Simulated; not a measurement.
# Cr2, a composed functional: a self-consistent calculation at fixed positions

Program: an electronic-structure code (development build), plane waves with its own PAW datasets. The cell is a known structure type with other elements put in, at an estimated volume. It was generated, and needn't be a real material.

## Input

Lengths are in Å, energies in eV and positions fractional. Keys for the starting density, mixing and convergence are left out.

```yaml
crystal:
  lattice:
    - [2.606886, 0.0, 0.0]
    - [-1.303443, 2.257631, 0.0]
    - [0.0, 0.0, 4.085639]
  atoms:
    - { symbol: Cr, position: [0.33333, 0.66667, 0.25], spin: 3.0 }
    - { symbol: Cr, position: [0.66666, 0.33333, 0.75], spin: 3.0 }
kpoints:
  mp_grid: { grid: [8, 8, 5], shift: [0, 0, 0] }
magnetization:
  spin_polarized: true
scf:
  occupations: { method: fermi_dirac }
hamiltonian:
  pseudopotentials: { kind: paw }
  xc: { exchange: pbe, correlation: pbe, exx: { coeff: 0.187 } }
basis:
  ecutwfc: 420
```

## Result

- Free energy: -6752.2021 eV per cell, -3376.1010 eV per atom (its zero depends on the PAW datasets)
- Energy extrapolated to zero smearing: -6752.1945 eV per cell
- Valence electrons: 28
- k-points at the start of the run: 30
- Spin: collinear
- Total spin moment of the cell: about 0.0 μB

Electrons near each atom are the smooth valence density's integral over a sphere (radii in Å: Cr 1.40). The spheres may overlap, only waves up to 11 Å⁻¹ are summed, and the values aren't ionic charges. The spin moments are the program's own, from other spheres that don't overlap.

| Atom | Electrons | Spin moment, μB |
|---|---|---|
| Cr 1 | 13.87 | 2.61 |
| Cr 2 | 13.87 | -2.61 |

Long-wave Fourier components of the smooth valence density, as its integral over the cell times exp(-iG·r), in electrons:

| h k l | d, Å | Re | Im |
|---|---|---|---|
| 0 1 0 | 2.258 | -7.54 | 0.00 |
| 1 0 0 | 2.258 | -7.54 | 0.00 |
| 1 -1 0 | 2.258 | -7.54 | 0.00 |
| 0 0 2 | 2.043 | -13.4 | 0.00 |
| 0 1 1 | 1.976 | 11.2 | 0.00 |
| 0 1 -1 | 1.976 | -11.2 | 0.00 |
| 1 0 1 | 1.976 | -11.2 | 0.00 |
| 1 0 -1 | 1.976 | 11.2 | 0.00 |
| 1 -1 1 | 1.976 | 11.2 | 0.00 |
| 1 -1 -1 | 1.976 | -11.2 | 0.00 |
| 0 1 2 | 1.515 | 4.60 | 0.00 |
| 0 1 -2 | 1.515 | 4.60 | 0.00 |
| 1 0 2 | 1.515 | 4.60 | 0.00 |
| 1 0 -2 | 1.515 | 4.60 | 0.00 |

This state isn't known to be the ground state.
